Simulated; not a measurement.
# Eu2O2I2, r2SCAN: a self-consistent calculation at fixed positions

Program: an electronic-structure code (development build), plane waves with its own PAW datasets. The cell matches entry 1534199 of the Crystallography Open Database, at 1.036 times its volume per atom.

## Input

Lengths are in Å, energies in eV and positions fractional. Keys for the starting density, mixing and convergence are left out.

```yaml
crystal:
  lattice:
    - [4.04086507, 0.0, 0.0]
    - [0.0, 4.04086507, 0.0]
    - [0.0, 0.0, 9.29611483]
  symmetry: { detect: false, time_reversal: true }
  atoms:
    - { symbol: Eu, position: [0.0, 0.5, 0.12], spin: 7.0 }
    - { symbol: Eu, position: [0.5, 0.0, 0.88], spin: -7.0 }
    - { symbol: O, position: [0.0, 0.0, 0.0] }
    - { symbol: O, position: [0.5, 0.5, 0.0] }
    - { symbol: I, position: [0.0, 0.5, 0.675] }
    - { symbol: I, position: [0.5, 0.0, 0.325] }
kpoints:
  mp_grid: { grid: [5, 5, 2], shift: [0.0, 0.0, 0.5] }
magnetization:
  spin_polarized: true
scf:
  occupations: { method: fermi_dirac }
  lower_state_search: standard
hamiltonian:
  pseudopotentials: { kind: paw }
  xc: r2scan
basis:
  ecutwfc: 500
```

## Result

- Free energy: -33763.4128 eV per cell, -5627.2355 eV per atom (its zero depends on the PAW datasets)
- Energy extrapolated to zero smearing: -33763.3299 eV per cell
- Valence electrons: 80
- k-points at the start of the run: 25
- Spin: collinear
- Total spin moment of the cell: about -12.1 μB

Electrons near each atom are the smooth valence density's integral over a sphere (radii in Å: Eu 1.40, O 0.95, I 1.40). The spheres may overlap, only waves up to 11 Å⁻¹ are summed, and the values aren't ionic charges. The spin moments are the program's own, from other spheres that don't overlap.

| Atom | Electrons | Spin moment, μB |
|---|---|---|
| Eu 1 | 14.74 | -6.07 |
| Eu 2 | 14.74 | -6.07 |
| O 3 | 5.74 | 0.14 |
| O 4 | 5.74 | 0.14 |
| I 5 | 15.12 | 0.10 |
| I 6 | 15.12 | 0.10 |

Long-wave Fourier components of the smooth valence density, as its integral over the cell times exp(-iG·r), in electrons:

| h k l | d, Å | Re | Im |
|---|---|---|---|
| 0 0 1 | 9.296 | 20.1 | 0.00 |
| 0 0 2 | 4.648 | -3.14 | 0.00 |
| 0 1 1 | 3.706 | 0.00 | -5.84 |
| 0 1 -1 | 3.706 | 0.00 | 5.84 |
| 1 0 1 | 3.706 | 0.00 | 5.84 |
| 1 0 -1 | 3.706 | 0.00 | -5.84 |
| 0 0 3 | 3.099 | 17.2 | 0.00 |
| 0 1 2 | 3.050 | 0.00 | 36.0 |
| 0 1 -2 | 3.050 | 0.00 | -36.0 |
| 1 0 2 | 3.050 | 0.00 | -36.0 |
| 1 0 -2 | 3.050 | 0.00 | 36.0 |
| 1 1 0 | 2.857 | -28.8 | 0.00 |
| 1 -1 0 | 2.857 | -28.8 | 0.00 |
| 1 1 1 | 2.731 | 4.15 | 0.00 |

This state isn't known to be the ground state.
